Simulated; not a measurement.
# Li2Se, a composed functional: a self-consistent calculation at fixed positions

Program: an electronic-structure code (development build), plane waves with its own PAW datasets. The cell is a crystal's, with a point defect. It was generated, and needn't be a real material.

## Input

Lengths are in Å, energies in eV and positions fractional. Keys for the starting density, mixing and convergence are left out.

```yaml
crystal:
  lattice:
    - [0.048029, 2.980685, 3.211633]
    - [3.022718, 0.098936, 3.160727]
    - [2.964223, 2.871283, 0.15743]
  atoms:
    - { symbol: Li, position: [0.262659, 0.245783, 0.221985] }
    - { symbol: Se, position: [0.77496, 0.752597, 0.704178] }
    - { symbol: Li, position: [0.013834, 0.009492, 0.005336] }
kpoints:
  mp_grid: { grid: [3, 3, 3], shift: [0, 0, 0] }
magnetization:
  spin_polarized: false
scf:
  occupations: { method: fermi_dirac }
hamiltonian:
  pseudopotentials: { kind: paw }
  xc:
    exchange: pbe
    correlation: pbe
    exx: { coeff: 0.272, omega: 0.299 }
basis:
  ecutwfc: 420
```

## Result

The hybrid ran on the mesh above. Its free energy and density were then corrected to a 5×5×5 mesh, by adding the change that a PBE run showed between the two meshes.

- Free energy: -5883.5078 eV per cell, -1961.1693 eV per atom (its zero depends on the PAW datasets)
- Valence electrons: 22
- k-points at the start of the run: 14
- Spin: not polarised

Electrons near each atom are the smooth valence density's integral over a sphere (radii in Å: Li 1.40, Se 1.40). The spheres may overlap, only waves up to 11 Å⁻¹ are summed, and the values aren't ionic charges.

| Atom | Electrons |
|---|---|
| Li 1 | 2.47 |
| Se 2 | 15.09 |
| Li 3 | 2.97 |

Long-wave Fourier components of the smooth valence density, as its integral over the cell times exp(-iG·r), in electrons:

| h k l | d, Å | Re | Im |
|---|---|---|---|
| 1 1 1 | 3.554 | 3.13 | -10.5 |
| 1 0 0 | 3.484 | 3.71 | 9.75 |
| 0 1 0 | 3.402 | 2.20 | 9.79 |
| 0 0 1 | 3.317 | -1.07 | 9.22 |
| 1 1 0 | 3.100 | -11.0 | 1.75 |
| 0 1 1 | 2.968 | -10.3 | -3.46 |
| 1 0 1 | 2.871 | -10.4 | -1.78 |
| 2 1 1 | 2.184 | 11.5 | -0.71 |
| 1 2 1 | 2.183 | 11.4 | 0.68 |
| 1 0 -1 | 2.107 | 10.3 | -3.95 |
| 1 -1 0 | 2.069 | 10.9 | -1.32 |
| 1 1 2 | 2.058 | 10.2 | 3.22 |
| 0 1 -1 | 2.037 | 10.5 | -2.61 |
| 2 2 1 | 1.905 | 1.88 | 5.39 |

This state isn't known to be the ground state.
